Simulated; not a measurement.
# Ni2PrSb2, a composed functional +U: a self-consistent calculation at fixed positions

Program: an electronic-structure code (development build), plane waves with its own PAW datasets. The cell is a known structure type with other elements put in, at an estimated volume. It was generated, and needn't be a real material.

## Input

Lengths are in Å, energies in eV and positions fractional. Keys for the starting density, mixing and convergence are left out.

```yaml
crystal:
  lattice:
    - [0.0, 4.227447, 0.0]
    - [4.227447, 0.0, 0.0]
    - [2.113723, 2.113723, -5.071534]
  atoms:
    - { symbol: Ni, position: [0.75, 0.25, 0.5] }
    - { symbol: Ni, position: [0.25, 0.75, 0.5] }
    - { symbol: Pr, position: [0.0, 0.0, 0.0] }
    - { symbol: Sb, position: [0.375, 0.375, 0.25] }
    - { symbol: Sb, position: [0.625, 0.625, 0.75] }
kpoints:
  mp_grid: { grid: [5, 5, 4], shift: [0.0, 0.0, 0.0] }
magnetization:
  spin_polarized: false
scf:
  occupations: { method: gaussian, width: 0.0577 }
hamiltonian:
  pseudopotentials: { kind: paw }
  xc:
    exchange: { pbe: { weight: 1.0, kappa: 0.773, mu: 0.26 } }
    correlation: pbe
  hubbard:
    projectors: all-electron-ortho-atomic
    sites:
      - { species: Ni, l: d, u_eff: 1.92 }
      - { species: Pr, l: f, u_eff: 6.29 }
basis:
  ecutwfc: 420
```

## Result

- Free energy: -31719.5206 eV per cell, -6343.9041 eV per atom (its zero depends on the PAW datasets)
- Energy extrapolated to zero smearing: -31719.5195 eV per cell
- Valence electrons: 79
- k-points at the start of the run: 51 (the crystal's symmetry wasn't imposed)
- Spin: not polarised

Electrons near each atom are the smooth valence density's integral over a sphere (radii in Å: Ni 1.38, Pr 1.40, Sb 1.40). The spheres may overlap, only waves up to 11 Å⁻¹ are summed, and the values aren't ionic charges.

| Atom | Electrons |
|---|---|
| Ni 1 | 18.02 |
| Ni 2 | 18.02 |
| Pr 3 | 10.41 |
| Sb 4 | 13.62 |
| Sb 5 | 13.62 |

Eigenvalues of the Hubbard occupation matrices (for one spin):

- Ni 1 3d: 0.88 0.88 0.90 0.93 0.95
- Ni 2 3d: 0.88 0.88 0.90 0.93 0.95
- Pr 3 4f: 0.01 0.01 0.01 0.01 0.01 0.01 0.99

Long-wave Fourier components of the smooth valence density, as the integral over the cell of the density times exp(-iG·r), in electrons:

| h k l | d, Å | Re | Im |
|---|---|---|---|
| 0 0 1 | 5.072 | -23.2 | 0.00 |
| 0 1 0 | 3.902 | -7.54 | 0.00 |
| 1 0 0 | 3.902 | -7.54 | 0.00 |
| 0 1 1 | 3.902 | -7.54 | 0.00 |
| 1 0 1 | 3.902 | -7.54 | 0.00 |
| 1 -1 0 | 2.989 | -4.19 | 0.00 |
| 1 1 1 | 2.989 | -4.18 | 0.00 |
| 0 1 -1 | 2.640 | 15.7 | 0.00 |
| 1 0 -1 | 2.640 | 15.7 | 0.00 |
| 0 1 2 | 2.640 | 15.7 | 0.00 |
| 1 0 2 | 2.640 | 15.7 | 0.00 |
| 1 1 0 | 2.575 | 29.5 | 0.00 |
| 1 -1 1 | 2.575 | 29.5 | 0.00 |
| 1 -1 -1 | 2.575 | 29.5 | 0.00 |

This state isn't known to be the ground state. Spin polarisation was switched off, and a magnetic state may lie much lower.
